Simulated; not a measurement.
# LiCs2F6Ga, PBE: a self-consistent calculation at fixed positions

Program: an electronic-structure code (development build), plane waves with its own PAW datasets. The cell is strained, with displaced atoms. It was generated, and needn't be a real material.

## Input

Lengths are in Å, energies in eV and positions fractional. Keys for the starting density, mixing and convergence are left out.

```yaml
crystal:
  lattice:
    - [3.228965, 5.424416, 0.052312]
    - [-3.259993, 5.44233, -0.004686]
    - [0.04639, 0.022379, 5.14992]
  atoms:
    - { symbol: Li, position: [0.988715, 0.991532, 0.530548] }
    - { symbol: Cs, position: [0.311574, 0.377708, 0.25577] }
    - { symbol: Cs, position: [0.734426, 0.612868, 0.776914] }
    - { symbol: F, position: [0.151059, 0.091893, 0.761095] }
    - { symbol: F, position: [0.721162, 0.13989, 0.733766] }
    - { symbol: F, position: [0.123271, 0.695585, 0.748442] }
    - { symbol: F, position: [0.279975, 0.87948, 0.268762] }
    - { symbol: F, position: [0.871297, 0.870211, 0.209489] }
    - { symbol: F, position: [0.853934, 0.248101, 0.250975] }
    - { symbol: Ga, position: [0.960333, 0.000449, 0.985707] }
kpoints:
  mp_grid: { grid: [3, 3, 4], shift: [0.5, 0.0, 0.0] }
magnetization:
  spin_polarized: false
scf:
  occupations: { method: gaussian, width: 0.1093 }
  lower_state_search: "off"
hamiltonian:
  pseudopotentials: { kind: paw }
  xc: pbe
basis:
  ecutwfc: 420
```

## Result

- Free energy: -20189.2275 eV per cell, -2018.9227 eV per atom (its zero depends on the PAW datasets)
- Energy extrapolated to zero smearing: -20189.2275 eV per cell
- Valence electrons: 76
- k-points at the start of the run: 19
- Spin: not polarised

Electrons near each atom are the smooth valence density's integral over a sphere (radii in Å: Li 1.40, Cs 1.40, F 0.96, Ga 1.40). The spheres may overlap, only waves up to 11 Å⁻¹ are summed, and the values aren't ionic charges.

| Atom | Electrons |
|---|---|
| Li 1 | 4.09 |
| Cs 2 | 6.70 |
| Cs 3 | 6.71 |
| F 4 | 6.71 |
| F 5 | 6.74 |
| F 6 | 6.70 |
| F 7 | 6.66 |
| F 8 | 6.83 |
| F 9 | 6.72 |
| Ga 10 | 13.47 |

Long-wave Fourier components of the smooth valence density, as its integral over the cell times exp(-iG·r), in electrons:

| h k l | d, Å | Re | Im |
|---|---|---|---|
| 0 1 0 | 5.585 | 21.4 | 0.15 |
| 1 0 0 | 5.557 | 25.0 | 3.21 |
| 1 1 0 | 5.433 | 23.2 | 5.05 |
| 0 0 1 | 5.149 | 9.90 | 1.48 |
| 1 0 1 | 3.815 | 6.67 | 6.81 |
| 0 1 -1 | 3.806 | 9.15 | 1.79 |
| 0 1 1 | 3.765 | 6.57 | 0.82 |
| 1 1 1 | 3.754 | 6.40 | 1.87 |
| 1 0 -1 | 3.740 | 11.1 | 1.32 |
| 1 1 -1 | 3.721 | 6.02 | 3.33 |
| 1 -1 0 | 3.244 | 8.25 | -0.33 |
| 1 2 0 | 3.170 | 12.0 | -4.74 |
| 2 1 0 | 3.155 | 7.91 | 7.53 |
| 0 2 0 | 2.792 | 2.58 | -2.77 |

This state isn't known to be the ground state.
